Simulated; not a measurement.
# Be4, r2SCAN: a self-consistent calculation at fixed positions

Program: an electronic-structure code (development build), plane waves with its own PAW datasets. The cell is a known structure type with other elements put in, at an estimated volume, with no exact symmetry. It was generated, and needn't be a real material.

## Input

Lengths are in Å, energies in eV and positions fractional. Keys for the starting density, mixing and convergence are left out.

```yaml
crystal:
  lattice:
    - [3.3604414, 1.94532793, -0.00338893]
    - [-1.1220523, 1.94862691, 0.02516065]
    - [1.0968257, 1.97959102, 3.56236218]
  atoms:
    - { symbol: Be, position: [0.070867, 0.37591, 0.242258] }
    - { symbol: Be, position: [0.536203, 0.925742, 0.238938] }
    - { symbol: Be, position: [0.477444, 0.094512, 0.723004] }
    - { symbol: Be, position: [0.967086, 0.622727, 0.713993] }
kpoints:
  mp_grid: { grid: [5, 8, 5], shift: [0.5, 0.0, 0.5] }
magnetization:
  spin_polarized: false
scf:
  occupations: { method: fermi_dirac, width: 0.0595 }
  lower_state_search: "off"
hamiltonian:
  pseudopotentials: { kind: paw }
  xc: r2scan
basis:
  ecutwfc: 500
```

## Result

- Free energy: -373.1027 eV per cell, -93.2757 eV per atom (its zero depends on the PAW datasets)
- Energy extrapolated to zero smearing: -373.1008 eV per cell
- Valence electrons: 8
- k-points at the start of the run: 101
- Spin: not polarised

Electrons near each atom are the smooth valence density's integral over a sphere (radii in Å: Be 1.31). The spheres may overlap, only waves up to 11 Å⁻¹ are summed, and the values aren't ionic charges.

| Atom | Electrons |
|---|---|
| Be 1 | 2.49 |
| Be 2 | 2.47 |
| Be 3 | 2.45 |
| Be 4 | 2.48 |

Long-wave Fourier components of the smooth valence density, as its integral over the cell times exp(-iG·r), in electrons:

| h k l | d, Å | Re | Im |
|---|---|---|---|
| 0 0 1 | 3.551 | -0.28 | -0.04 |
| 1 0 0 | 3.409 | -0.07 | -0.13 |
| 1 0 1 | 3.404 | -0.32 | 0.02 |
| 0 1 1 | 2.157 | -0.06 | -0.03 |
| 0 1 0 | 2.130 | 0.06 | -0.01 |
| 1 0 -1 | 2.023 | 0.03 | -0.01 |
| 1 0 2 | 2.020 | 0.03 | 0.02 |
| 1 1 1 | 1.948 | -0.09 | 0.00 |
| 1 -1 0 | 1.944 | -0.13 | 0.00 |
| 2 0 1 | 1.941 | -0.12 | 0.01 |
| 0 0 2 | 1.775 | 0.18 | 0.05 |
| 1 1 2 | 1.721 | -0.21 | -0.03 |
| 1 -1 -1 | 1.720 | 0.20 | -0.03 |
| 2 0 0 | 1.705 | -0.21 | 0.03 |

This state isn't known to be the ground state.
